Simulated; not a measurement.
# Be2Li2P2, PBE: a self-consistent calculation at fixed positions

Program: an electronic-structure code (development build), plane waves with its own PAW datasets. The cell is a known structure type with other elements put in, at an estimated volume, with no exact symmetry. It was generated, and needn't be a real material.

## Input

Lengths are in Å, energies in eV and positions fractional. Keys for the starting density, mixing and convergence are left out.

```yaml
crystal:
  lattice:
    - [3.54401803, -0.06998541, 0.01004907]
    - [-0.06998541, 3.49855043, 0.02540355]
    - [0.01675882, 0.042365, 6.04621146]
  atoms:
    - { symbol: Be, position: [0.962061, 0.005728, 0.008842] }
    - { symbol: Be, position: [0.461444, 0.505616, 0.003244] }
    - { symbol: Li, position: [0.442556, 0.974693, 0.659789] }
    - { symbol: Li, position: [0.935049, 0.592407, 0.378658] }
    - { symbol: P, position: [0.596868, 0.01277, 0.280087] }
    - { symbol: P, position: [0.998066, 0.498353, 0.806438] }
kpoints:
  mp_grid: { grid: [5, 5, 3], shift: [0.0, 0.0, 0.5] }
magnetization:
  spin_polarized: false
scf:
  occupations: { method: fermi_dirac }
hamiltonian:
  pseudopotentials: { kind: paw }
  xc: pbe
basis:
  ecutwfc: 420
```

## Result

- Free energy: -2108.2437 eV per cell, -351.3740 eV per atom (its zero depends on the PAW datasets)
- Energy extrapolated to zero smearing: -2108.2309 eV per cell
- Valence electrons: 20
- k-points at the start of the run: 38
- Spin: not polarised

Electrons near each atom are the smooth valence density's integral over a sphere (radii in Å: Be 1.31, Li 1.40, P 1.39). The spheres may overlap, only waves up to 11 Å⁻¹ are summed, and the values aren't ionic charges.

| Atom | Electrons |
|---|---|
| Be 1 | 2.34 |
| Be 2 | 2.17 |
| Li 3 | 2.97 |
| Li 4 | 3.28 |
| P 5 | 4.72 |
| P 6 | 4.91 |

Long-wave Fourier components of the smooth valence density, as the integral over the cell of the density times exp(-iG·r), in electrons:

| h k l | d, Å | Re | Im |
|---|---|---|---|
| 0 0 1 | 6.046 | 0.35 | 0.00 |
| 1 0 0 | 3.542 | 0.46 | 1.59 |
| 0 1 0 | 3.496 | 0.31 | 1.25 |
| 1 0 1 | 3.064 | 2.94 | 0.30 |
| 1 0 -1 | 3.048 | -1.53 | -1.04 |
| 0 1 1 | 3.046 | -0.54 | -1.98 |
| 0 0 2 | 3.023 | -2.76 | 2.07 |
| 0 1 -1 | 3.008 | -1.19 | 0.09 |
| 1 -1 0 | 2.539 | -4.11 | -0.93 |
| 1 1 0 | 2.440 | -4.31 | 0.23 |
| 1 -1 -1 | 2.346 | 2.01 | 2.11 |
| 1 -1 1 | 2.336 | 1.51 | 0.30 |
| 1 0 2 | 2.306 | -0.57 | 2.95 |
| 0 1 2 | 2.303 | -1.51 | -3.12 |

This state isn't known to be the ground state.
